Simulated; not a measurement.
# ReO6Ba2Ca, a composed functional: a self-consistent calculation at fixed positions

Program: an electronic-structure code (development build), plane waves with its own PAW datasets. The cell is a slab in vacuum. It was generated, and needn't be a real material.

## Input

Lengths are in Å, energies in eV and positions fractional. Keys for the starting density, mixing and convergence are left out.

```yaml
crystal:
  lattice:
    - [5.993077, 0.0, 0.0]
    - [2.744422, 5.168841, 0.0]
    - [0.0, 0.0, 20.65114175]
  atoms:
    - { symbol: Re, position: [0.051508, 0.035893, 0.41159952] }
    - { symbol: O, position: [0.53356, 0.524976, 0.58466658] }
    - { symbol: O, position: [0.884734, 0.347484, 0.4540799] }
    - { symbol: O, position: [0.874709, 0.897472, 0.46169235] }
    - { symbol: O, position: [0.550075, 0.051465, 0.57928586] }
    - { symbol: O, position: [0.352726, 0.889693, 0.46504741] }
    - { symbol: O, position: [0.07555, 0.489039, 0.58840048] }
    - { symbol: Ba, position: [0.359325, 0.330486, 0.47032825] }
    - { symbol: Ba, position: [0.080098, 0.017842, 0.57596754] }
    - { symbol: Ca, position: [0.736151, 0.678877, 0.52087168] }
kpoints:
  mp_grid: { grid: [4, 4, 1], shift: [0.5, 0.0, 0.0] }
magnetization:
  spin_polarized: false
scf:
  occupations: { method: cold, width: 0.256 }
  lower_state_search: "off"
hamiltonian:
  pseudopotentials: { kind: paw }
  xc: { exchange: { slater: 0.54, b88: 0.46 }, correlation: lda }
efield:
  axis: 3
  dipole_correction: true
  amplitude: -0.297
basis:
  ecutwfc: 420
```

## Result

- Free energy: -27773.4817 eV per cell, -2777.3482 eV per atom (its zero depends on the PAW datasets)
- Energy extrapolated to zero smearing: -27773.4597 eV per cell
- Valence electrons: 81
- k-points at the start of the run: 8
- Spin: not polarised

Electrons near each atom are the smooth valence density's integral over a sphere (radii in Å: Re 1.40, O 0.95, Ba 1.40, Ca 1.40). The spheres may overlap, only waves up to 11 Å⁻¹ are summed, and the values aren't ionic charges.

| Atom | Electrons |
|---|---|
| Re 1 | 14.02 |
| O 2 | 5.36 |
| O 3 | 5.69 |
| O 4 | 5.64 |
| O 5 | 5.39 |
| O 6 | 5.64 |
| O 7 | 5.40 |
| Ba 8 | 7.39 |
| Ba 9 | 7.34 |
| Ca 10 | 8.88 |

Long-wave Fourier components of the smooth valence density, as the integral over the cell of the density times exp(-iG·r), in electrons:

| h k l | d, Å | Re | Im |
|---|---|---|---|
| 0 0 1 | 20.651 | -73.3 | 0.98 |
| 0 0 2 | 10.326 | 52.9 | -1.17 |
| 0 0 3 | 6.884 | -26.7 | -0.13 |
| 1 0 0 | 5.293 | 11.1 | -0.66 |
| 0 1 0 | 5.169 | 11.1 | -0.94 |
| 0 0 4 | 5.163 | 2.73 | 3.17 |
| 1 0 1 | 5.128 | -10.6 | -7.03 |
| 1 0 -1 | 5.128 | -7.62 | 6.62 |
| 1 1 0 | 5.074 | 3.24 | -9.79 |
| 0 1 1 | 5.014 | -11.5 | -7.18 |
| 0 1 -1 | 5.014 | -7.38 | 7.58 |
| 1 1 1 | 4.928 | -4.99 | 2.75 |
| 1 1 -1 | 4.928 | 1.47 | 14.7 |
| 1 0 2 | 4.710 | 6.87 | 13.8 |

This state isn't known to be the ground state.
